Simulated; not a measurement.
# Yb2Te2, PBE: a self-consistent calculation at fixed positions

Program: an electronic-structure code (development build), plane waves with its own PAW datasets. The cell matches entry 1527816 of the Crystallography Open Database, at 1.009 times its volume per atom.

## Input

Lengths are in Å, energies in eV and positions fractional. Keys for the starting density, mixing and convergence are left out.

```yaml
crystal:
  lattice:
    - [0.0, 3.19485146, 3.19485146]
    - [6.38970292, 0.0, 6.38970292]
    - [3.19485146, 3.19485146, 0.0]
  atoms:
    - { symbol: Yb, position: [0.0, 0.0, 0.0] }
    - { symbol: Yb, position: [0.0, 0.5, 0.0] }
    - { symbol: Te, position: [0.5, 0.25, 0.5] }
    - { symbol: Te, position: [0.5, 0.75, 0.5] }
kpoints:
  mp_grid: { grid: [5, 3, 5], shift: [0.5, 0.0, 0.5] }
magnetization:
  spin_polarized: true
scf:
  occupations: { method: fermi_dirac, width: 0.0117 }
hamiltonian:
  pseudopotentials: { kind: paw }
  xc: pbe
basis:
  ecutwfc: 420
```

## Result

- Free energy: -41556.0383 eV per cell, -10389.0096 eV per atom (its zero depends on the PAW datasets)
- Energy extrapolated to zero smearing: -41556.0379 eV per cell
- Valence electrons: 80
- k-points at the start of the run: 24
- Spin: collinear, with every site's spin moment under 0.01 μB

Electrons near each atom are the smooth valence density's integral over a sphere (radii in Å: Yb 1.40, Te 1.40). The spheres may overlap, only waves up to 11 Å⁻¹ are summed, and the values aren't ionic charges.

| Atom | Electrons |
|---|---|
| Yb 1 | 22.01 |
| Yb 2 | 22.01 |
| Te 3 | 14.24 |
| Te 4 | 14.24 |

Long-wave Fourier components of the smooth valence density, as its integral over the cell times exp(-iG·r), in electrons:

| h k l | d, Å | Re | Im |
|---|---|---|---|
| 0 2 0 | 3.689 | 14.4 | 0.00 |
| 1 0 0 | 3.689 | 14.4 | 0.00 |
| 1 2 1 | 3.689 | 14.4 | 0.00 |
| 0 0 1 | 3.689 | 14.4 | 0.00 |
| 0 2 1 | 3.195 | 54.0 | 0.00 |
| 1 0 1 | 3.195 | 54.0 | 0.00 |
| 1 2 0 | 3.195 | 54.0 | 0.00 |
| 1 2 2 | 2.259 | 40.9 | 0.00 |
| 1 4 1 | 2.259 | 40.9 | 0.00 |
| 1 -2 0 | 2.259 | 40.9 | 0.00 |
| 2 2 1 | 2.259 | 40.9 | 0.00 |
| 0 2 -1 | 2.259 | 40.9 | 0.00 |
| 1 0 -1 | 2.259 | 40.9 | 0.00 |
| 0 4 1 | 1.927 | 11.8 | 0.00 |

This state isn't known to be the ground state.
